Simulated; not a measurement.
# Rh4Ti4As4, PBE: a self-consistent calculation at fixed positions

Program: an electronic-structure code (development build), plane waves with its own PAW datasets. The cell is a slab in vacuum. It was generated, and needn't be a real material.

## Input

Lengths are in Å, energies in eV and positions fractional. Keys for the starting density, mixing and convergence are left out.

```yaml
crystal:
  lattice:
    - [8.193396, 0.0, 0.0]
    - [-0.005844, -6.189167, 0.0]
    - [0.0, 0.0, 19.68359647]
  atoms:
    - { symbol: Rh, position: [0.908455, 0.843883, 0.5576329] }
    - { symbol: Rh, position: [0.417674, 0.6437, 0.52899932] }
    - { symbol: Rh, position: [0.402188, 0.306527, 0.44271006] }
    - { symbol: Rh, position: [0.879129, 0.205652, 0.44099656] }
    - { symbol: Ti, position: [0.60279, 0.022987, 0.46925334] }
    - { symbol: Ti, position: [0.107864, 0.508298, 0.4799645] }
    - { symbol: Ti, position: [0.65587, 0.436913, 0.49886244] }
    - { symbol: Ti, position: [0.212035, 0.955363, 0.50005532] }
    - { symbol: As, position: [0.958841, 0.2526, 0.55534021] }
    - { symbol: As, position: [0.415777, 0.28068, 0.56816835] }
    - { symbol: As, position: [0.367592, 0.725789, 0.43277463] }
    - { symbol: As, position: [0.853043, 0.759581, 0.43183165] }
kpoints:
  mp_grid: { grid: [3, 3, 1], shift: [0.0, 0.0, 0.0] }
magnetization:
  spin_polarized: false
scf:
  occupations: { method: fermi_dirac }
  lower_state_search: "off"
hamiltonian:
  pseudopotentials: { kind: paw }
  xc: pbe
efield:
  axis: 3
  dipole_correction: true
basis:
  ecutwfc: 420
```

## Result

- Free energy: -55031.0047 eV per cell, -4585.9171 eV per atom (its zero depends on the PAW datasets)
- Energy extrapolated to zero smearing: -55030.7777 eV per cell
- Valence electrons: 176
- k-points at the start of the run: 5
- Spin: not polarised

Electrons near each atom are the smooth valence density's integral over a sphere (radii in Å: Rh 1.40, Ti 1.40, As 1.40). The spheres may overlap, only waves up to 11 Å⁻¹ are summed, and the values aren't ionic charges.

| Atom | Electrons |
|---|---|
| Rh 1 | 16.00 |
| Rh 2 | 16.94 |
| Rh 3 | 16.37 |
| Rh 4 | 16.23 |
| Ti 5 | 10.85 |
| Ti 6 | 10.78 |
| Ti 7 | 11.03 |
| Ti 8 | 10.82 |
| As 9 | 14.16 |
| As 10 | 14.15 |
| As 11 | 14.99 |
| As 12 | 13.96 |

Long-wave Fourier components of the smooth valence density, as its integral over the cell times exp(-iG·r), in electrons:

| h k l | d, Å | Re | Im |
|---|---|---|---|
| 0 0 1 | 19.684 | -165 | -7.87 |
| 0 0 2 | 9.842 | 135 | 13.9 |
| 1 0 0 | 8.193 | -5.21 | -1.97 |
| 1 0 1 | 7.564 | 6.99 | 5.44 |
| 1 0 -1 | 7.564 | 3.58 | -0.93 |
| 0 0 3 | 6.561 | -92.6 | -16.8 |
| 1 0 2 | 6.297 | -8.51 | -8.95 |
| 1 0 -2 | 6.297 | -2.49 | 2.83 |
| 0 1 0 | 6.189 | -5.75 | -6.27 |
| 0 1 1 | 5.904 | 9.86 | 6.07 |
| 0 1 -1 | 5.904 | 1.70 | 5.31 |
| 0 1 2 | 5.239 | -12.4 | -4.61 |
| 0 1 -2 | 5.239 | 0.69 | -3.50 |
| 1 0 3 | 5.122 | 9.52 | 11.9 |

This state isn't known to be the ground state.
